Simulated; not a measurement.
# MnKCs2F6, PBE: a self-consistent calculation at fixed positions

Program: an electronic-structure code (development build), plane waves with its own PAW datasets. The cell is strained, with displaced atoms. It was generated, and needn't be a real material.

## Input

Lengths are in Å, energies in eV and positions fractional. Keys for the starting density, mixing and convergence are left out.

```yaml
crystal:
  lattice:
    - [0.047432, 4.609659, 4.543087]
    - [4.440989, 0.112268, 4.478251]
    - [4.487863, 4.591697, 0.065394]
  atoms:
    - { symbol: Mn, position: [0.001717, 0.997346, 0.99593] }
    - { symbol: K, position: [0.509324, 0.494098, 0.500177] }
    - { symbol: Cs, position: [0.241548, 0.247074, 0.265029] }
    - { symbol: Cs, position: [0.75266, 0.745955, 0.754693] }
    - { symbol: F, position: [0.218614, 0.215082, 0.780085] }
    - { symbol: F, position: [0.777943, 0.79115, 0.220737] }
    - { symbol: F, position: [0.778489, 0.21491, 0.21756] }
    - { symbol: F, position: [0.215058, 0.792051, 0.769287] }
    - { symbol: F, position: [0.227348, 0.77752, 0.227093] }
    - { symbol: F, position: [0.793513, 0.205383, 0.785455] }
kpoints:
  mp_grid: { grid: [4, 4, 4], shift: [0.5, 0.5, 0.5] }
magnetization:
  spin_polarized: false
scf:
  occupations: { method: fermi_dirac }
hamiltonian:
  pseudopotentials: { kind: paw }
  xc: pbe
basis:
  ecutwfc: 420
```

## Result

- Free energy: -21637.1397 eV per cell, -2163.7140 eV per atom (its zero depends on the PAW datasets)
- Energy extrapolated to zero smearing: -21636.9502 eV per cell
- Valence electrons: 84
- k-points at the start of the run: 32
- Spin: not polarised

Electrons near each atom are the smooth valence density's integral over a sphere (radii in Å: Mn 1.40, K 1.40, Cs 1.40, F 0.96). The spheres may overlap, only waves up to 11 Å⁻¹ are summed, and the values aren't ionic charges.

| Atom | Electrons |
|---|---|
| Mn 1 | 15.12 |
| K 2 | 7.92 |
| Cs 3 | 6.70 |
| Cs 4 | 6.70 |
| F 5 | 6.69 |
| F 6 | 6.70 |
| F 7 | 6.69 |
| F 8 | 6.70 |
| F 9 | 6.67 |
| F 10 | 6.70 |

Long-wave Fourier components of the smooth valence density, as its integral over the cell times exp(-iG·r), in electrons:

| h k l | d, Å | Re | Im |
|---|---|---|---|
| 1 1 1 | 5.267 | 13.7 | 0.48 |
| 1 0 0 | 5.193 | 13.9 | 0.15 |
| 0 0 1 | 5.167 | 12.2 | 0.31 |
| 0 1 0 | 5.096 | 14.8 | 0.00 |
| 1 0 1 | 4.542 | 22.0 | 2.39 |
| 1 1 0 | 4.477 | 22.2 | -0.56 |
| 0 1 1 | 4.440 | 22.0 | 0.84 |
| 2 1 1 | 3.236 | 13.3 | 1.69 |
| 1 1 2 | 3.209 | 12.8 | -0.14 |
| 1 0 -1 | 3.153 | 12.5 | -0.37 |
| 1 2 1 | 3.152 | 13.4 | 0.73 |
| 0 1 -1 | 3.143 | 12.9 | -0.85 |
| 1 -1 0 | 3.142 | 13.2 | 0.32 |
| 2 1 2 | 2.768 | 3.81 | 1.89 |

This state isn't known to be the ground state.
